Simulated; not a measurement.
# B3N6NaSr4, PBE: a self-consistent calculation at fixed positions

Program: an electronic-structure code (development build), plane waves with its own PAW datasets. The cell is a slab in vacuum. It was generated, and needn't be a real material.

## Input

Lengths are in Å, energies in eV and positions fractional. Keys for the starting density, mixing and convergence are left out.

```yaml
crystal:
  lattice:
    - [6.66017, 0.0, 0.0]
    - [-2.210008, -6.225094, 0.0]
    - [0.0, 0.0, 14.971541]
  atoms:
    - { symbol: B, position: [0.831091, 0.149257, 0.12246] }
    - { symbol: B, position: [0.100105, 0.936872, 0.292969] }
    - { symbol: B, position: [0.327967, 0.677388, 0.131504] }
    - { symbol: "N", position: [0.907599, 0.086065, 0.05976] }
    - { symbol: "N", position: [0.911816, 0.7639, 0.297741] }
    - { symbol: "N", position: [0.727976, 0.234961, 0.182693] }
    - { symbol: "N", position: [0.264805, 0.085739, 0.301486] }
    - { symbol: "N", position: [0.23702, 0.765858, 0.062793] }
    - { symbol: "N", position: [0.436169, 0.592385, 0.186058] }
    - { symbol: Na, position: [0.585999, 0.421878, 0.301374] }
    - { symbol: Sr, position: [0.32457, 0.177527, 0.121239] }
    - { symbol: Sr, position: [0.07291, 0.405759, 0.291054] }
    - { symbol: Sr, position: [0.596795, 0.939713, 0.298167] }
    - { symbol: Sr, position: [0.857227, 0.680628, 0.120795] }
kpoints:
  mp_grid: { grid: [3, 3, 1], shift: [0.0, 0.5, 0.0] }
magnetization:
  spin_polarized: false
scf:
  occupations: { method: fermi_dirac }
  lower_state_search: "off"
hamiltonian:
  pseudopotentials: { kind: paw }
  xc: pbe
basis:
  ecutwfc: 420
```

## Result

- Free energy: -18442.4868 eV per cell, -1317.3205 eV per atom (its zero depends on the PAW datasets)
- Energy extrapolated to zero smearing: -18442.4538 eV per cell
- Valence electrons: 88
- k-points at the start of the run: 5
- Spin: not polarised

Electrons near each atom are the smooth valence density's integral over a sphere (radii in Å: B 1.15, N 1.02, Na 1.40, Sr 1.40). The spheres may overlap, only waves up to 11 Å⁻¹ are summed, and the values aren't ionic charges.

| Atom | Electrons |
|---|---|
| B 1 | 4.88 |
| B 2 | 4.78 |
| B 3 | 4.21 |
| N 4 | 5.14 |
| N 5 | 4.96 |
| N 6 | 5.04 |
| N 7 | 5.22 |
| N 8 | 4.86 |
| N 9 | 5.06 |
| Na 10 | 8.36 |
| Sr 11 | 8.01 |
| Sr 12 | 8.02 |
| Sr 13 | 8.07 |
| Sr 14 | 8.04 |

Long-wave Fourier components of the smooth valence density, as its integral over the cell times exp(-iG·r), in electrons:

| h k l | d, Å | Re | Im |
|---|---|---|---|
| 0 0 1 | 14.972 | 19.5 | -69.1 |
| 0 0 2 | 7.486 | -30.2 | -15.0 |
| 1 0 0 | 6.276 | 0.24 | 1.30 |
| 0 1 0 | 6.225 | 2.25 | -1.40 |
| 1 0 1 | 5.788 | 6.47 | 0.84 |
| 1 0 -1 | 5.788 | 1.51 | -4.68 |
| 0 1 1 | 5.748 | 0.50 | 2.83 |
| 0 1 -1 | 5.748 | 5.72 | 0.93 |
| 1 -1 0 | 5.418 | 3.23 | -5.84 |
| 1 -1 1 | 5.095 | -5.81 | -2.65 |
| 1 -1 -1 | 5.095 | 4.84 | 3.55 |
| 0 0 3 | 4.990 | 8.51 | 2.21 |
| 1 0 2 | 4.809 | 5.89 | -6.09 |
| 1 0 -2 | 4.809 | 8.40 | -2.26 |

This state isn't known to be the ground state.
